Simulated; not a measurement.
# BO2Rb2, PBE: a self-consistent calculation at fixed positions

Program: an electronic-structure code (development build), plane waves with its own PAW datasets. The cell is a known structure type with other elements put in, at an estimated volume. It was generated, and needn't be a real material.

## Input

Lengths are in Å, energies in eV and positions fractional. Keys for the starting density, mixing and convergence are left out.

```yaml
crystal:
  lattice:
    - [0.0, 3.939677, 0.0]
    - [3.939677, 0.0, 0.0]
    - [1.969839, 1.969839, -6.776645]
  atoms:
    - { symbol: B, position: [0.0, 0.0, 0.0] }
    - { symbol: O, position: [0.1387, 0.1387, 0.7226] }
    - { symbol: O, position: [0.8613, 0.8613, 0.2774] }
    - { symbol: Rb, position: [0.333, 0.333, 0.334] }
    - { symbol: Rb, position: [0.667, 0.667, 0.666] }
kpoints:
  mp_grid: { grid: [5, 5, 3], shift: [0.5, 0.5, 0.5] }
magnetization:
  spin_polarized: false
scf:
  occupations: { method: fermi_dirac }
  lower_state_search: "off"
hamiltonian:
  pseudopotentials: { kind: paw }
  xc: pbe
basis:
  ecutwfc: 420
```

## Result

- Free energy: -7822.3176 eV per cell, -1564.4635 eV per atom (its zero depends on the PAW datasets)
- Energy extrapolated to zero smearing: -7822.2734 eV per cell
- Valence electrons: 33
- k-points at the start of the run: 24
- Spin: not polarised

Electrons near each atom are the smooth valence density's integral over a sphere (radii in Å: B 1.15, O 0.95, Rb 1.40). The spheres may overlap, only waves up to 11 Å⁻¹ are summed, and the values aren't ionic charges.

| Atom | Electrons |
|---|---|
| B 1 | 2.08 |
| O 2 | 5.47 |
| O 3 | 5.47 |
| Rb 4 | 7.53 |
| Rb 5 | 7.53 |

Long-wave Fourier components of the smooth valence density, as its integral over the cell times exp(-iG·r), in electrons:

| h k l | d, Å | Re | Im |
|---|---|---|---|
| 0 0 1 | 6.777 | -7.06 | 0.00 |
| 0 1 0 | 3.783 | 2.82 | 0.00 |
| 0 1 1 | 3.783 | 2.82 | 0.00 |
| 1 0 0 | 3.783 | 2.82 | 0.00 |
| 1 0 1 | 3.783 | 2.82 | 0.00 |
| 0 0 2 | 3.388 | -12.7 | 0.00 |
| 0 1 2 | 2.969 | 1.63 | 0.00 |
| 0 1 -1 | 2.969 | 1.63 | 0.00 |
| 1 0 2 | 2.969 | 1.63 | 0.00 |
| 1 0 -1 | 2.969 | 1.63 | 0.00 |
| 1 -1 0 | 2.786 | 17.0 | 0.00 |
| 1 1 1 | 2.786 | 17.0 | 0.00 |
| 1 -1 1 | 2.577 | -3.95 | 0.00 |
| 1 -1 -1 | 2.577 | -3.95 | 0.00 |

This state isn't known to be the ground state.
